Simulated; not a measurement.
# PdTe2Na2Ge2Al2, a composed functional: a self-consistent calculation at fixed positions

Program: an electronic-structure code (development build), plane waves with its own PAW datasets. The cell is a stack of two films. It was generated, and needn't be a real material.

## Input

Lengths are in Å, energies in eV and positions fractional. Keys for the starting density, mixing and convergence are left out.

```yaml
crystal:
  lattice:
    - [7.014397, -0.12335, 0.089903]
    - [0.556996, 4.043782, 0.045768]
    - [0.102728, 0.075146, 7.919544]
  atoms:
    - { symbol: Pd, position: [0.863951, 0.917868, 0.166329] }
    - { symbol: Te, position: [0.123566, 0.275849, 0.138038] }
    - { symbol: Te, position: [0.56715, 0.555474, 0.207737] }
    - { symbol: Na, position: [0.853044, 0.235147, 0.864339] }
    - { symbol: Na, position: [0.641063, 0.77174, 0.540402] }
    - { symbol: Ge, position: [0.452174, 0.22681, 0.824034] }
    - { symbol: Ge, position: [0.010016, 0.728473, 0.561528] }
    - { symbol: Al, position: [0.258203, 0.77407, 0.832121] }
    - { symbol: Al, position: [0.229593, 0.227253, 0.543997] }
kpoints:
  mp_grid: { grid: [3, 5, 3], shift: [0.0, 0.0, 0.5] }
magnetization:
  spin_polarized: false
scf:
  occupations: { method: fermi_dirac }
  lower_state_search: "off"
hamiltonian:
  pseudopotentials: { kind: paw }
  xc: { exchange: { rpw86: 0.45, b88: 0.55 }, correlation: vwn5 }
basis:
  ecutwfc: 420
```

## Result

- Free energy: -34026.8823 eV per cell, -3780.7647 eV per atom (its zero depends on the PAW datasets)
- Energy extrapolated to zero smearing: -34026.7993 eV per cell
- Valence electrons: 102
- k-points at the start of the run: 23
- Spin: not polarised

Electrons near each atom are the smooth valence density's integral over a sphere (radii in Å: Pd 1.40, Te 1.40, Na 1.40, Ge 1.40, Al 1.40). The spheres may overlap, only waves up to 11 Å⁻¹ are summed, and the values aren't ionic charges.

| Atom | Electrons |
|---|---|
| Pd 1 | 17.29 |
| Te 2 | 14.15 |
| Te 3 | 14.08 |
| Na 4 | 8.35 |
| Na 5 | 8.37 |
| Ge 6 | 12.99 |
| Ge 7 | 12.92 |
| Al 8 | 2.04 |
| Al 9 | 1.98 |

Long-wave Fourier components of the smooth valence density, as its integral over the cell times exp(-iG·r), in electrons:

| h k l | d, Å | Re | Im |
|---|---|---|---|
| 0 0 1 | 7.917 | 11.7 | -12.0 |
| 1 0 0 | 6.964 | 8.46 | 12.3 |
| 1 0 1 | 5.290 | 6.77 | -8.36 |
| 1 0 -1 | 5.170 | -8.39 | 7.30 |
| 0 1 0 | 4.052 | 1.57 | -0.56 |
| 0 0 2 | 3.958 | -11.6 | -24.1 |
| 1 1 0 | 3.699 | -3.72 | 11.6 |
| 0 1 1 | 3.636 | 13.1 | -24.5 |
| 0 1 -1 | 3.579 | -6.08 | -30.4 |
| 2 0 0 | 3.482 | 19.6 | -1.32 |
| 1 0 2 | 3.476 | 14.9 | -21.3 |
| 1 0 -2 | 3.408 | 9.34 | 16.9 |
| 1 1 1 | 3.390 | -2.09 | -7.70 |
| 1 -1 0 | 3.335 | 27.3 | 1.28 |

This state isn't known to be the ground state.
